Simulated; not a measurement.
# Pt6Ge2O6, r2SCAN: a self-consistent calculation at fixed positions

Program: an electronic-structure code (development build), plane waves with its own PAW datasets. The cell is a known structure type with other elements put in, then strained and with its atoms displaced. It was generated, and needn't be a real material.

## Input

Lengths are in Å, energies in eV and positions fractional. Keys for the starting density, mixing and convergence are left out.

```yaml
crystal:
  lattice:
    - [-0.08005, 3.439665, 0.079739]
    - [5.348798, -1.856141, 0.077779]
    - [-1.014493, 1.526308, -9.127661]
  atoms:
    - { symbol: Pt, position: [0.134965, 0.799246, 0.55587] }
    - { symbol: Pt, position: [0.888975, 0.203353, 0.445349] }
    - { symbol: Pt, position: [0.334481, 0.897531, 0.207865] }
    - { symbol: Pt, position: [0.676878, 0.11842, 0.787491] }
    - { symbol: Pt, position: [0.875213, 0.645022, 0.895392] }
    - { symbol: Pt, position: [0.106292, 0.357181, 0.103514] }
    - { symbol: Ge, position: [0.422229, 0.454492, 0.677113] }
    - { symbol: Ge, position: [0.617189, 0.554081, 0.317421] }
    - { symbol: O, position: [0.302716, 0.014014, 0.409165] }
    - { symbol: O, position: [0.679121, 0.975475, 0.594976] }
    - { symbol: O, position: [0.321561, 0.680326, 0.020338] }
    - { symbol: O, position: [0.642287, 0.319032, 0.986863] }
    - { symbol: O, position: [0.938064, 0.079237, 0.202692] }
    - { symbol: O, position: [0.065279, 0.934638, 0.795643] }
kpoints:
  mp_grid: { grid: [6, 4, 2], shift: [0.5, 0.0, 0.0] }
magnetization:
  spin_polarized: false
scf:
  occupations: { method: cold, width: 0.0613 }
  lower_state_search: "off"
hamiltonian:
  pseudopotentials: { kind: paw }
  xc: r2scan
basis:
  ecutwfc: 500
```

## Result

- Free energy: -87214.8691 eV per cell, -6229.6335 eV per atom (its zero depends on the PAW datasets)
- Energy extrapolated to zero smearing: -87214.8704 eV per cell
- Valence electrons: 172
- k-points at the start of the run: 24
- Spin: not polarised

Electrons near each atom are the smooth valence density's integral over a sphere (radii in Å: Pt 1.40, Ge 1.40, O 0.95). The spheres may overlap, only waves up to 11 Å⁻¹ are summed, and the values aren't ionic charges.

| Atom | Electrons |
|---|---|
| Pt 1 | 17.67 |
| Pt 2 | 17.41 |
| Pt 3 | 17.74 |
| Pt 4 | 17.74 |
| Pt 5 | 17.54 |
| Pt 6 | 17.75 |
| Ge 7 | 12.91 |
| Ge 8 | 12.87 |
| O 9 | 5.99 |
| O 10 | 6.04 |
| O 11 | 5.87 |
| O 12 | 5.84 |
| O 13 | 5.93 |
| O 14 | 5.88 |

Long-wave Fourier components of the smooth valence density, as its integral over the cell times exp(-iG·r), in electrons:

| h k l | d, Å | Re | Im |
|---|---|---|---|
| 0 0 1 | 9.136 | -2.74 | 0.03 |
| 0 1 0 | 5.261 | 5.99 | -0.57 |
| 0 1 -1 | 4.838 | -14.7 | -0.15 |
| 0 0 2 | 4.568 | -4.93 | -1.97 |
| 0 1 1 | 4.324 | -19.5 | -0.68 |
| 0 1 -2 | 3.694 | -9.29 | 0.80 |
| 1 -1 0 | 3.267 | -12.9 | -1.74 |
| 1 -1 1 | 3.261 | 6.35 | 0.42 |
| 0 1 2 | 3.248 | -9.49 | 0.32 |
| 1 0 0 | 3.211 | 6.67 | 1.33 |
| 1 0 1 | 3.120 | -11.9 | -0.93 |
| 0 0 3 | 3.045 | -12.6 | -0.38 |
| 1 0 -1 | 2.947 | 16.5 | 2.23 |
| 1 -1 -1 | 2.920 | -12.5 | -1.27 |

This state isn't known to be the ground state.
